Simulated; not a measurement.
# Sr2F4, r2SCAN: a self-consistent calculation at fixed positions

Program: an electronic-structure code (development build), plane waves with its own PAW datasets. The cell is a known structure type with other elements put in, then strained and with its atoms displaced. It was generated, and needn't be a real material.

## Input

Lengths are in Å, energies in eV and positions fractional. Keys for the starting density, mixing and convergence are left out.

```yaml
crystal:
  lattice:
    - [5.726745, 0.041066, -0.00925]
    - [0.041066, 5.706723, -0.013969]
    - [-0.006264, -0.00946, 3.844289]
  atoms:
    - { symbol: Sr, position: [0.989071, 0.994347, 0.993511] }
    - { symbol: Sr, position: [0.492021, 0.503772, 0.521535] }
    - { symbol: F, position: [0.322959, 0.303764, 0.046983] }
    - { symbol: F, position: [0.220265, 0.798287, 0.510375] }
    - { symbol: F, position: [0.690613, 0.690939, 0.993027] }
    - { symbol: F, position: [0.811011, 0.201094, 0.505137] }
kpoints:
  mp_grid: { grid: [3, 3, 5], shift: [0.0, 0.5, 0.5] }
magnetization:
  spin_polarized: false
scf:
  occupations: { method: fermi_dirac }
  lower_state_search: "off"
hamiltonian:
  pseudopotentials: { kind: paw }
  xc: r2scan
basis:
  ecutwfc: 500
```

## Result

- Free energy: -10361.9695 eV per cell, -1726.9949 eV per atom (its zero depends on the PAW datasets)
- Energy extrapolated to zero smearing: -10361.9695 eV per cell
- Valence electrons: 48
- k-points at the start of the run: 23
- Spin: not polarised

Electrons near each atom are the smooth valence density's integral over a sphere (radii in Å: Sr 1.40, F 0.96). The spheres may overlap, only waves up to 11 Å⁻¹ are summed, and the values aren't ionic charges.

| Atom | Electrons |
|---|---|
| Sr 1 | 7.98 |
| Sr 2 | 8.08 |
| F 3 | 6.73 |
| F 4 | 6.74 |
| F 5 | 6.74 |
| F 6 | 6.73 |

Long-wave Fourier components of the smooth valence density, as the integral over the cell of the density times exp(-iG·r), in electrons:

| h k l | d, Å | Re | Im |
|---|---|---|---|
| 1 0 0 | 5.726 | -1.74 | -0.01 |
| 0 1 0 | 5.706 | -0.67 | 0.36 |
| 1 1 0 | 4.071 | 15.8 | -0.18 |
| 1 -1 0 | 4.013 | 14.3 | 0.95 |
| 0 0 1 | 3.844 | -0.23 | 0.10 |
| 1 0 -1 | 3.196 | 3.72 | 1.01 |
| 0 1 -1 | 3.196 | 4.62 | 0.07 |
| 1 0 1 | 3.187 | 0.62 | 1.63 |
| 0 1 1 | 3.181 | 0.51 | 0.39 |
| 2 0 0 | 2.863 | -7.41 | 3.46 |
| 0 2 0 | 2.853 | -8.25 | -0.20 |
| 1 1 -1 | 2.803 | -19.6 | -0.81 |
| 1 1 1 | 2.787 | -16.9 | 3.60 |
| 1 -1 1 | 2.778 | 19.1 | -2.67 |

This state isn't known to be the ground state.
